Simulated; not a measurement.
# Ce2V2Eu2Se6, a composed functional: a self-consistent calculation at fixed positions

Program: an electronic-structure code (development build), plane waves with its own PAW datasets. The cell is a known structure type with other elements put in, at an estimated volume. It was generated, and needn't be a real material.

## Input

Lengths are in Å, energies in eV and positions fractional. Keys for the starting density, mixing and convergence are left out.

```yaml
crystal:
  lattice:
    - [4.23050379, 0.0, 0.0]
    - [2.11525189, -7.59549164, 0.0]
    - [0.0, 0.0, -11.01282723]
  atoms:
    - { symbol: Ce, position: [0.0, 0.0, 0.0] }
    - { symbol: Ce, position: [0.0, 0.0, 0.5] }
    - { symbol: V, position: [0.45987, 0.08026, 0.75] }
    - { symbol: V, position: [0.54013, 0.91974, 0.25] }
    - { symbol: Eu, position: [0.74216, 0.51568, 0.75] }
    - { symbol: Eu, position: [0.25784, 0.48432, 0.25] }
    - { symbol: Se, position: [0.06045, 0.8791, 0.75] }
    - { symbol: Se, position: [0.93955, 0.1209, 0.25] }
    - { symbol: Se, position: [0.37639, 0.24722, 0.94648] }
    - { symbol: Se, position: [0.62361, 0.75278, 0.44648] }
    - { symbol: Se, position: [0.62361, 0.75278, 0.05352] }
    - { symbol: Se, position: [0.37639, 0.24722, 0.55352] }
kpoints:
  mp_grid: { grid: [5, 3, 2], shift: [0.0, 0.0, 0.0] }
magnetization:
  spin_polarized: false
scf:
  occupations: { method: fermi_dirac }
  lower_state_search: "off"
hamiltonian:
  pseudopotentials: { kind: paw }
  xc:
    exchange: { pbe: { weight: 1.0, kappa: 0.924, mu: 0.1542 } }
    correlation: pbe
basis:
  ecutwfc: 420
```

## Result

- Free energy: -68795.1876 eV per cell, -5732.9323 eV per atom (its zero depends on the PAW datasets)
- Energy extrapolated to zero smearing: -68793.9575 eV per cell
- Valence electrons: 180
- k-points at the start of the run: 16
- Spin: not polarised

Electrons near each atom are the smooth valence density's integral over a sphere (radii in Å: Ce 1.40, V 1.40, Eu 1.40, Se 1.40). The spheres may overlap, only waves up to 11 Å⁻¹ are summed, and the values aren't ionic charges.

| Atom | Electrons |
|---|---|
| Ce 1 | 9.37 |
| Ce 2 | 9.37 |
| V 3 | 12.03 |
| V 4 | 12.03 |
| Eu 5 | 14.62 |
| Eu 6 | 14.62 |
| Se 7 | 15.10 |
| Se 8 | 15.10 |
| Se 9 | 15.06 |
| Se 10 | 15.06 |
| Se 11 | 15.06 |
| Se 12 | 15.06 |

Long-wave Fourier components of the smooth valence density, as its integral over the cell times exp(-iG·r), in electrons:

| h k l | d, Å | Re | Im |
|---|---|---|---|
| 0 1 0 | 7.596 | 33.9 | 0.00 |
| 0 1 1 | 6.253 | 7.55 | 0.00 |
| 0 1 -1 | 6.253 | -7.55 | 0.00 |
| 0 0 2 | 5.506 | -16.3 | 0.00 |
| 0 1 2 | 4.458 | 3.29 | 0.00 |
| 0 1 -2 | 4.458 | 3.29 | 0.00 |
| 1 0 0 | 4.075 | -19.5 | 0.00 |
| 1 1 0 | 4.075 | -19.5 | 0.00 |
| 1 0 1 | 3.822 | 2.69 | 0.00 |
| 1 0 -1 | 3.822 | -2.69 | 0.00 |
| 1 1 1 | 3.822 | -2.69 | 0.00 |
| 1 1 -1 | 3.822 | 2.69 | 0.00 |
| 0 2 0 | 3.798 | -2.99 | 0.00 |
| 0 2 1 | 3.590 | -3.52 | 0.00 |

This state isn't known to be the ground state.
